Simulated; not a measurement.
# Sr2H2Br2, a composed functional: a self-consistent calculation at fixed positions

Program: an electronic-structure code (development build), plane waves with its own PAW datasets. The cell matches entry 9009182 of the Crystallography Open Database, at 1.033 times its volume per atom.

## Input

Lengths are in Å, energies in eV and positions fractional. Keys for the starting density, mixing and convergence are left out.

```yaml
crystal:
  lattice:
    - [4.300481, 0.0, 0.0]
    - [0.0, 4.300481, 0.0]
    - [0.0, 0.0, 7.369653]
  atoms:
    - { symbol: Sr, position: [0.0, 0.5, 0.155] }
    - { symbol: Sr, position: [0.5, 0.0, 0.845] }
    - { symbol: H, position: [0.0, 0.0, 0.0] }
    - { symbol: H, position: [0.5, 0.5, 0.0] }
    - { symbol: Br, position: [0.0, 0.5, 0.68] }
    - { symbol: Br, position: [0.5, 0.0, 0.32] }
kpoints:
  mp_grid: { grid: [3, 3, 1], shift: [0, 0, 0] }
magnetization:
  spin_polarized: false
scf:
  occupations: { method: fermi_dirac, width: 0.0266 }
hamiltonian:
  pseudopotentials: { kind: paw }
  xc: { preset: r2scan0, exx: 0.162 }
basis:
  ecutwfc: 500
```

## Result

The hybrid ran on the mesh above. Its free energy and density were then corrected to a 4×4×3 mesh, by adding the change that an r2SCAN run showed between the two meshes.

- Free energy: -12736.3987 eV per cell, -2122.7331 eV per atom (its zero depends on the PAW datasets)
- Valence electrons: 36
- k-points at the start of the run: 3
- Spin: not polarised

Electrons near each atom are the smooth valence density's integral over a sphere (radii in Å: Sr 1.40, H 0.66, Br 1.40). The spheres may overlap, only waves up to 11 Å⁻¹ are summed, and the values aren't ionic charges.

| Atom | Electrons |
|---|---|
| Sr 1 | 7.99 |
| Sr 2 | 7.99 |
| H 3 | 0.69 |
| H 4 | 0.69 |
| Br 5 | 6.13 |
| Br 6 | 6.13 |

Long-wave Fourier components of the smooth valence density, as its integral over the cell times exp(-iG·r), in electrons:

| h k l | d, Å | Re | Im |
|---|---|---|---|
| 0 0 1 | 7.370 | 6.30 | 0.00 |
| 0 1 1 | 3.714 | 0.00 | 2.16 |
| 0 1 -1 | 3.714 | 0.00 | -2.16 |
| 1 0 1 | 3.714 | 0.00 | -2.16 |
| 1 0 -1 | 3.714 | 0.00 | 2.16 |
| 0 0 2 | 3.685 | -7.29 | 0.00 |
| 1 1 0 | 3.041 | -13.6 | 0.00 |
| 1 -1 0 | 3.041 | -13.6 | 0.00 |
| 1 1 1 | 2.811 | -1.08 | 0.00 |
| 1 1 -1 | 2.811 | -1.08 | 0.00 |
| 1 -1 1 | 2.811 | -1.08 | 0.00 |
| 1 -1 -1 | 2.811 | -1.08 | 0.00 |
| 0 1 2 | 2.798 | 0.00 | 11.8 |
| 0 1 -2 | 2.798 | 0.00 | -11.8 |

This state isn't known to be the ground state.
